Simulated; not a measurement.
# S2CuSc, a composed functional: a self-consistent calculation at fixed positions

Program: an electronic-structure code (development build), plane waves with its own PAW datasets. The cell matches entry 1527295 of the Crystallography Open Database, at 0.990 times its volume per atom.

## Input

Lengths are in Å, energies in eV and positions fractional. Keys for the starting density, mixing and convergence are left out.

```yaml
crystal:
  lattice:
    - [3.72078607, 0.0, 0.0]
    - [-1.86039304, 3.22229263, 0.0]
    - [0.0, 0.0, 6.07755966]
  atoms:
    - { symbol: S, position: [0.3333, 0.6667, 0.776] }
    - { symbol: S, position: [0.6667, 0.3333, 0.2542] }
    - { symbol: Cu, position: [0.3333, 0.6667, 0.4126] }
    - { symbol: Sc, position: [0.0, 0.0, 0.0] }
kpoints:
  mp_grid: { grid: [6, 6, 3], shift: [0.0, 0.0, 0.0] }
magnetization:
  spin_polarized: false
scf:
  occupations: { method: fermi_dirac, width: 0.1114 }
  lower_state_search: "off"
hamiltonian:
  pseudopotentials: { kind: paw }
  xc: { exchange: rpbe, correlation: pbe }
basis:
  ecutwfc: 420
```

## Result

- Free energy: -10586.6106 eV per cell, -2646.6526 eV per atom (its zero depends on the PAW datasets)
- Energy extrapolated to zero smearing: -10586.6095 eV per cell
- Valence electrons: 42
- k-points at the start of the run: 34
- Spin: not polarised

Electrons near each atom are the smooth valence density's integral over a sphere (radii in Å: S 1.32, Cu 1.40, Sc 1.40). The spheres may overlap, only waves up to 11 Å⁻¹ are summed, and the values aren't ionic charges.

| Atom | Electrons |
|---|---|
| S 1 | 5.53 |
| S 2 | 5.54 |
| Cu 3 | 18.75 |
| Sc 4 | 9.58 |

Long-wave Fourier components of the smooth valence density, as its integral over the cell times exp(-iG·r), in electrons:

| h k l | d, Å | Re | Im |
|---|---|---|---|
| 0 0 1 | 6.078 | -5.11 | -9.18 |
| 1 -1 0 | 3.222 | -3.87 | 13.0 |
| 1 0 0 | 3.222 | -3.85 | -13.0 |
| 0 1 0 | 3.222 | -3.85 | 13.0 |
| 0 0 2 | 3.039 | 7.75 | 14.1 |
| 1 -1 1 | 2.847 | 14.1 | -6.36 |
| 1 -1 -1 | 2.847 | 9.59 | -13.8 |
| 0 1 1 | 2.847 | 14.1 | -6.37 |
| 0 1 -1 | 2.847 | 9.59 | -13.8 |
| 1 0 1 | 2.847 | 9.59 | 13.8 |
| 1 0 -1 | 2.847 | 14.1 | 6.37 |
| 1 -1 2 | 2.211 | -6.80 | -0.80 |
| 1 -1 -2 | 2.211 | 12.9 | 10.6 |
| 1 0 2 | 2.211 | 12.9 | -10.6 |

This state isn't known to be the ground state.
